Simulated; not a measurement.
# Pr2Cd6, PBEsol +U: a self-consistent calculation at fixed positions

Program: an electronic-structure code (development build), plane waves with its own PAW datasets. The cell is a known structure type with other elements put in, at an estimated volume. It was generated, and needn't be a real material.

## Input

Lengths are in Å, energies in eV and positions fractional. Keys for the starting density, mixing and convergence are left out.

```yaml
crystal:
  lattice:
    - [6.71324268, 0.0, 0.0]
    - [-3.35662134, 5.81384177, 0.0]
    - [0.0, 0.0, 5.02091465]
  symmetry: { detect: false, time_reversal: true }
  atoms:
    - { symbol: Pr, position: [0.3333, 0.6667, 0.25] }
    - { symbol: Pr, position: [0.6666, 0.3333, 0.75] }
    - { symbol: Cd, position: [0.833, 0.666, 0.25] }
    - { symbol: Cd, position: [0.167, 0.833, 0.75] }
    - { symbol: Cd, position: [0.334, 0.167, 0.25] }
    - { symbol: Cd, position: [0.167, 0.334, 0.75] }
    - { symbol: Cd, position: [0.833, 0.167, 0.25] }
    - { symbol: Cd, position: [0.666, 0.833, 0.75] }
kpoints:
  mp_grid: { grid: [3, 3, 4], shift: [0.0, 0.0, 0.5] }
magnetization:
  spin_polarized: false
scf:
  occupations: { method: fermi_dirac }
hamiltonian:
  pseudopotentials: { kind: paw }
  xc: pbesol
  hubbard:
    projectors: all-electron-ortho-atomic
    sites: [{ species: Pr, l: f, u_eff: 4.57 }]
basis:
  ecutwfc: 420
```

## Result

- Free energy: -62784.9648 eV per cell, -7848.1206 eV per atom (its zero depends on the PAW datasets)
- Energy extrapolated to zero smearing: -62784.9085 eV per cell
- Valence electrons: 146
- k-points at the start of the run: 18
- Spin: not polarised

Electrons near each atom are the smooth valence density's integral over a sphere (radii in Å: Pr 1.40, Cd 1.40). The spheres may overlap, only waves up to 11 Å⁻¹ are summed, and the values aren't ionic charges.

| Atom | Electrons |
|---|---|
| Pr 1 | 10.39 |
| Pr 2 | 10.39 |
| Cd 3 | 18.76 |
| Cd 4 | 18.76 |
| Cd 5 | 18.76 |
| Cd 6 | 18.76 |
| Cd 7 | 18.76 |
| Cd 8 | 18.76 |

Eigenvalues of the Hubbard occupation matrices (for one spin):

- Pr 1 4f: 0.01 0.01 0.01 0.01 0.01 0.01 0.99
- Pr 2 4f: 0.01 0.01 0.01 0.01 0.01 0.01 0.99

Long-wave Fourier components of the smooth valence density, as the integral over the cell of the density times exp(-iG·r), in electrons:

| h k l | d, Å | Re | Im |
|---|---|---|---|
| 0 1 0 | 5.814 | 7.44 | 0.00 |
| 1 0 0 | 5.814 | 7.44 | 0.00 |
| 1 -1 0 | 5.814 | 7.44 | 0.00 |
| 0 1 1 | 3.800 | -14.1 | 0.00 |
| 0 1 -1 | 3.800 | 14.1 | 0.00 |
| 1 0 1 | 3.800 | 14.1 | 0.00 |
| 1 0 -1 | 3.800 | -14.1 | 0.00 |
| 1 -1 1 | 3.800 | -14.1 | 0.00 |
| 1 -1 -1 | 3.800 | 14.1 | 0.00 |
| 1 1 0 | 3.357 | -16.2 | 0.00 |
| 1 -2 0 | 3.357 | -16.2 | 0.00 |
| 2 -1 0 | 3.357 | -16.2 | 0.01 |
| 0 2 0 | 2.907 | -44.6 | 0.00 |
| 2 0 0 | 2.907 | -44.6 | 0.00 |

This state isn't known to be the ground state. Spin polarisation was switched off, and a magnetic state may lie much lower.
